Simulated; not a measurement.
# Au2Rb2Se2, PBEsol: a self-consistent calculation at fixed positions

Program: an electronic-structure code (development build), plane waves with its own PAW datasets. The cell is strained, with displaced atoms. It was generated, and needn't be a real material.

## Input

Lengths are in Å, energies in eV and positions fractional. Keys for the starting density, mixing and convergence are left out.

```yaml
crystal:
  lattice:
    - [3.432403, 4.162878, 0.010025]
    - [3.453088, -4.179715, 0.015295]
    - [-0.025178, 0.004265, -6.962795]
  atoms:
    - { symbol: Au, position: [0.999235, 0.97694, 0.99012] }
    - { symbol: Au, position: [0.002402, 0.006028, 0.486175] }
    - { symbol: Rb, position: [0.360652, 0.619412, 0.763318] }
    - { symbol: Rb, position: [0.6167, 0.350537, 0.248363] }
    - { symbol: Se, position: [0.793449, 0.204327, 0.763497] }
    - { symbol: Se, position: [0.205171, 0.80164, 0.2619] }
kpoints:
  mp_grid: { grid: [4, 4, 3], shift: [0.5, 0.5, 0.0] }
magnetization:
  spin_polarized: false
scf:
  occupations: { method: fermi_dirac }
  lower_state_search: "off"
hamiltonian:
  pseudopotentials: { kind: paw }
  xc: pbesol
basis:
  ecutwfc: 420
```

## Result

- Free energy: -43300.4176 eV per cell, -7216.7363 eV per atom (its zero depends on the PAW datasets)
- Energy extrapolated to zero smearing: -43300.4175 eV per cell
- Valence electrons: 88
- k-points at the start of the run: 24
- Spin: not polarised

Electrons near each atom are the smooth valence density's integral over a sphere (radii in Å: Au 1.40, Rb 1.40, Se 1.40). The spheres may overlap, only waves up to 11 Å⁻¹ are summed, and the values aren't ionic charges.

| Atom | Electrons |
|---|---|
| Au 1 | 17.88 |
| Au 2 | 17.90 |
| Rb 3 | 7.45 |
| Rb 4 | 7.45 |
| Se 5 | 15.09 |
| Se 6 | 15.21 |

Long-wave Fourier components of the smooth valence density, as the integral over the cell of the density times exp(-iG·r), in electrons:

| h k l | d, Å | Re | Im |
|---|---|---|---|
| 0 0 1 | 6.963 | 0.89 | -0.45 |
| 0 1 0 | 5.323 | 31.8 | 0.71 |
| 1 0 0 | 5.298 | 30.7 | -0.78 |
| 0 1 -1 | 4.242 | -16.4 | 2.64 |
| 1 0 -1 | 4.226 | 16.3 | 1.83 |
| 0 1 1 | 4.216 | 15.4 | -0.65 |
| 1 0 1 | 4.206 | -16.9 | 2.09 |
| 1 -1 0 | 4.171 | 6.46 | -2.19 |
| 1 -1 1 | 3.580 | -23.4 | -1.18 |
| 1 -1 -1 | 3.576 | 22.8 | -0.35 |
| 0 0 2 | 3.481 | -7.42 | 8.46 |
| 1 1 0 | 3.443 | 58.7 | 2.50 |
| 1 1 -1 | 3.095 | 0.88 | 2.78 |
| 1 1 1 | 3.077 | -0.02 | 2.22 |

This state isn't known to be the ground state.
